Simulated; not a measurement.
# Mo2Al2B2, PBEsol: a self-consistent calculation at fixed positions

Program: an electronic-structure code (development build), plane waves with its own PAW datasets. The cell is a slab in vacuum. It was generated, and needn't be a real material.

## Input

Lengths are in Å, energies in eV and positions fractional. Keys for the starting density, mixing and convergence are left out.

```yaml
crystal:
  lattice:
    - [3.199343, 0.0, 0.0]
    - [1.810269, 6.877684, 0.0]
    - [0.0, 0.0, 13.756108]
  atoms:
    - { symbol: Mo, position: [0.363674, 0.182326, 0.064899] }
    - { symbol: Mo, position: [0.519187, 0.840885, 0.161866] }
    - { symbol: Al, position: [0.23715, 0.597935, 0.058668] }
    - { symbol: Al, position: [0.763989, 0.399888, 0.16096] }
    - { symbol: B, position: [0.936089, 0.068273, 0.149011] }
    - { symbol: B, position: [0.996801, 0.923417, 0.05132] }
kpoints:
  mp_grid: { grid: [6, 3, 1], shift: [0.5, 0.5, 0.0] }
magnetization:
  spin_polarized: false
scf:
  occupations: { method: fermi_dirac }
  lower_state_search: "off"
hamiltonian:
  pseudopotentials: { kind: paw }
  xc: pbesol
basis:
  ecutwfc: 420
```

## Result

- Free energy: -11143.6725 eV per cell, -1857.2787 eV per atom (its zero depends on the PAW datasets)
- Energy extrapolated to zero smearing: -11143.5821 eV per cell
- Valence electrons: 40
- k-points at the start of the run: 9
- Spin: not polarised

Electrons near each atom are the smooth valence density's integral over a sphere (radii in Å: Mo 1.40, Al 1.40, B 1.15). The spheres may overlap, only waves up to 11 Å⁻¹ are summed, and the values aren't ionic charges.

| Atom | Electrons |
|---|---|
| Mo 1 | 12.91 |
| Mo 2 | 12.79 |
| Al 3 | 2.25 |
| Al 4 | 2.31 |
| B 5 | 3.37 |
| B 6 | 2.99 |

Long-wave Fourier components of the smooth valence density, as the integral over the cell of the density times exp(-iG·r), in electrons:

| h k l | d, Å | Re | Im |
|---|---|---|---|
| 0 0 1 | 13.756 | 28.1 | -23.5 |
| 0 0 2 | 6.878 | 4.94 | -27.7 |
| 0 1 0 | 6.878 | 12.9 | -0.77 |
| 0 1 1 | 6.152 | 12.1 | -11.7 |
| 0 1 -1 | 6.152 | 5.84 | 4.23 |
| 0 1 2 | 4.863 | 1.48 | -18.3 |
| 0 1 -2 | 4.863 | 0.57 | 0.94 |
| 0 0 3 | 4.585 | -8.86 | -15.3 |
| 0 1 3 | 3.815 | -10.5 | -13.9 |
| 0 1 -3 | 3.815 | 2.50 | -3.64 |
| 0 0 4 | 3.439 | -7.75 | -2.71 |
| 0 2 0 | 3.439 | -6.67 | 1.44 |
| 0 2 1 | 3.336 | -1.54 | 2.40 |
| 0 2 -1 | 3.336 | -8.67 | -5.13 |

This state isn't known to be the ground state.
